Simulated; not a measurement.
# Ni2FeC6N6H, PBE: a self-consistent calculation at fixed positions

Program: an electronic-structure code (development build), plane waves with its own PAW datasets. The cell is a crystal's, with a point defect. It was generated, and needn't be a real material.

## Input

Lengths are in Å, energies in eV and positions fractional. Keys for the starting density, mixing and convergence are left out.

```yaml
crystal:
  lattice:
    - [0.032009, 5.24804, 5.252799]
    - [4.911234, 0.066185, 5.218622]
    - [4.891525, 5.194155, 0.085894]
  atoms:
    - { symbol: Ni, position: [0.495268, 0.500264, 0.509673] }
    - { symbol: Ni, position: [0.254575, 0.242328, 0.264721] }
    - { symbol: Fe, position: [0.997942, 0.005235, 0.003796] }
    - { symbol: C, position: [0.810352, 0.18808, 0.1892] }
    - { symbol: C, position: [0.812461, 0.191623, 0.804805] }
    - { symbol: C, position: [0.188449, 0.812494, 0.806441] }
    - { symbol: C, position: [0.193974, 0.810632, 0.194947] }
    - { symbol: C, position: [0.810018, 0.805628, 0.186611] }
    - { symbol: C, position: [0.186712, 0.187252, 0.813892] }
    - { symbol: "N", position: [0.686898, 0.310695, 0.306868] }
    - { symbol: "N", position: [0.682355, 0.314575, 0.698814] }
    - { symbol: "N", position: [0.310293, 0.684769, 0.694417] }
    - { symbol: "N", position: [0.310129, 0.694595, 0.311678] }
    - { symbol: "N", position: [0.692651, 0.698214, 0.299581] }
    - { symbol: "N", position: [0.31615, 0.301888, 0.69279] }
    - { symbol: H, position: [0.717748, 0.886742, 0.728205] }
kpoints:
  mp_grid: { grid: [3, 3, 3], shift: [0.0, 0.0, 0.0] }
magnetization:
  spin_polarized: false
scf:
  occupations: { method: fermi_dirac }
  lower_state_search: "off"
hamiltonian:
  pseudopotentials: { kind: paw }
  xc: pbe
basis:
  ecutwfc: 420
```

## Result

- Free energy: -19970.8741 eV per cell, -1248.1796 eV per atom (its zero depends on the PAW datasets)
- Energy extrapolated to zero smearing: -19970.5459 eV per cell
- Valence electrons: 107
- k-points at the start of the run: 14
- Spin: not polarised

Electrons near each atom are the smooth valence density's integral over a sphere (radii in Å: Ni 1.38, Fe 1.40, C 1.06, N 1.02, H 0.66). The spheres may overlap, only waves up to 11 Å⁻¹ are summed, and the values aren't ionic charges.

| Atom | Electrons |
|---|---|
| Ni 1 | 18.54 |
| Ni 2 | 16.63 |
| Fe 3 | 17.15 |
| C 4 | 4.66 |
| C 5 | 4.30 |
| C 6 | 4.58 |
| C 7 | 4.38 |
| C 8 | 4.54 |
| C 9 | 4.20 |
| N 10 | 5.34 |
| N 11 | 5.18 |
| N 12 | 5.41 |
| N 13 | 5.22 |
| N 14 | 5.30 |
| N 15 | 5.10 |
| H 16 | 0.42 |

Long-wave Fourier components of the smooth valence density, as the integral over the cell of the density times exp(-iG·r), in electrons:

| h k l | d, Å | Re | Im |
|---|---|---|---|
| 1 1 1 | 5.937 | -3.77 | 15.5 |
| 1 0 0 | 5.886 | -5.27 | -15.7 |
| 0 1 0 | 5.840 | -2.57 | -16.0 |
| 0 0 1 | 5.809 | -5.28 | -14.6 |
| 1 1 0 | 5.191 | 32.7 | 0.38 |
| 1 0 1 | 5.187 | 32.8 | 1.34 |
| 0 1 1 | 4.885 | 32.3 | -0.91 |
| 2 1 1 | 3.712 | 36.6 | -1.54 |
| 0 1 -1 | 3.628 | 35.3 | 2.36 |
| 1 2 1 | 3.576 | 35.3 | -3.55 |
| 1 1 2 | 3.560 | 35.2 | -4.22 |
| 1 -1 0 | 3.552 | 36.0 | -0.02 |
| 1 0 -1 | 3.540 | 35.8 | 3.26 |
| 2 2 1 | 3.142 | -2.01 | -14.9 |

This state isn't known to be the ground state. Spin polarisation was switched off, and a magnetic state may lie much lower.
